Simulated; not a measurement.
# Cs2CuCl4, PBE with spin-orbit coupling: a self-consistent calculation at fixed positions

Program: an electronic-structure code (development build), plane waves with its own PAW datasets. The cell is a known structure type with other elements put in, at an estimated volume. It was generated, and needn't be a real material.

## Input

Lengths are in Å, energies in eV and positions fractional. Keys for the starting density, mixing and convergence are left out.

```yaml
crystal:
  lattice:
    - [7.330738, 0.0, 0.0]
    - [0.0, 7.330738, 0.0]
    - [0.0, 0.0, 4.625528]
  atoms:
    - { symbol: Cs, position: [0.0, 0.5, 0.5] }
    - { symbol: Cs, position: [0.5, 0.0, 0.5] }
    - { symbol: Cu, position: [0.0, 0.0, 0.0], spin: 1, spin_axis: [0.52855, 0.64314, 0.55409] }
    - { symbol: Cl, position: [0.221, 0.221, 0.0] }
    - { symbol: Cl, position: [0.779, 0.221, 0.0] }
    - { symbol: Cl, position: [0.779, 0.779, 0.0] }
    - { symbol: Cl, position: [0.221, 0.779, 0.0] }
kpoints:
  mp_grid: { grid: [3, 3, 4], shift: [0.0, 0.0, 0.0] }
magnetization:
  noncollinear: true
  spin_orbit: true
scf:
  occupations: { method: fermi_dirac }
hamiltonian:
  pseudopotentials: { kind: paw_fr }
  xc: pbe
basis:
  ecutwfc: 420
```

## Result

- Free energy: -22303.3265 eV per cell, -3186.1895 eV per atom (its zero depends on the PAW datasets)
- Energy extrapolated to zero smearing: -22303.3132 eV per cell
- Valence electrons: 65
- k-points at the start of the run: 19
- Spin: spinor wavefunctions
- Total spin moment of the cell: about (0.6, 0.7, 0.1) μB

Electrons near each atom are the smooth valence density's integral over a sphere (radii in Å: Cs 1.40, Cu 1.40, Cl 1.28). The spheres may overlap, only waves up to 11 Å⁻¹ are summed, and the values aren't ionic charges. The spin moments are the program's own, under a smooth weight round each atom that overlaps its neighbours', so an atom can show some of a neighbour's spin and they needn't add up to the total.

| Atom | Electrons | Spin moment (x, y, z), μB |
|---|---|---|
| Cs 1 | 6.70 | 0.00, 0.00, 0.00 |
| Cs 2 | 6.70 | 0.00, 0.00, 0.00 |
| Cu 3 | 18.52 | 0.29, 0.35, 0.06 |
| Cl 4 | 6.22 | 0.06, 0.07, 0.01 |
| Cl 5 | 6.22 | 0.06, 0.07, 0.01 |
| Cl 6 | 6.22 | 0.06, 0.07, 0.01 |
| Cl 7 | 6.22 | 0.06, 0.07, 0.01 |

Long-wave Fourier components of the smooth valence density, as the integral over the cell of the density times exp(-iG·r), in electrons:

| h k l | d, Å | Re | Im |
|---|---|---|---|
| 0 1 0 | 7.331 | 22.5 | 0.00 |
| 1 0 0 | 7.331 | 22.5 | 0.00 |
| 1 1 0 | 5.184 | 5.72 | 0.00 |
| 1 -1 0 | 5.184 | 5.72 | 0.00 |
| 0 0 1 | 4.625 | 27.2 | 0.00 |
| 0 1 1 | 3.912 | 19.3 | 0.00 |
| 0 1 -1 | 3.912 | 19.3 | 0.00 |
| 1 0 1 | 3.912 | 19.3 | 0.00 |
| 1 0 -1 | 3.912 | 19.3 | 0.00 |
| 0 2 0 | 3.665 | 7.22 | 0.00 |
| 2 0 0 | 3.665 | 7.22 | 0.00 |
| 1 1 1 | 3.451 | 23.5 | 0.00 |
| 1 1 -1 | 3.451 | 23.5 | 0.00 |
| 1 -1 1 | 3.451 | 23.5 | 0.00 |

This state isn't known to be the ground state.
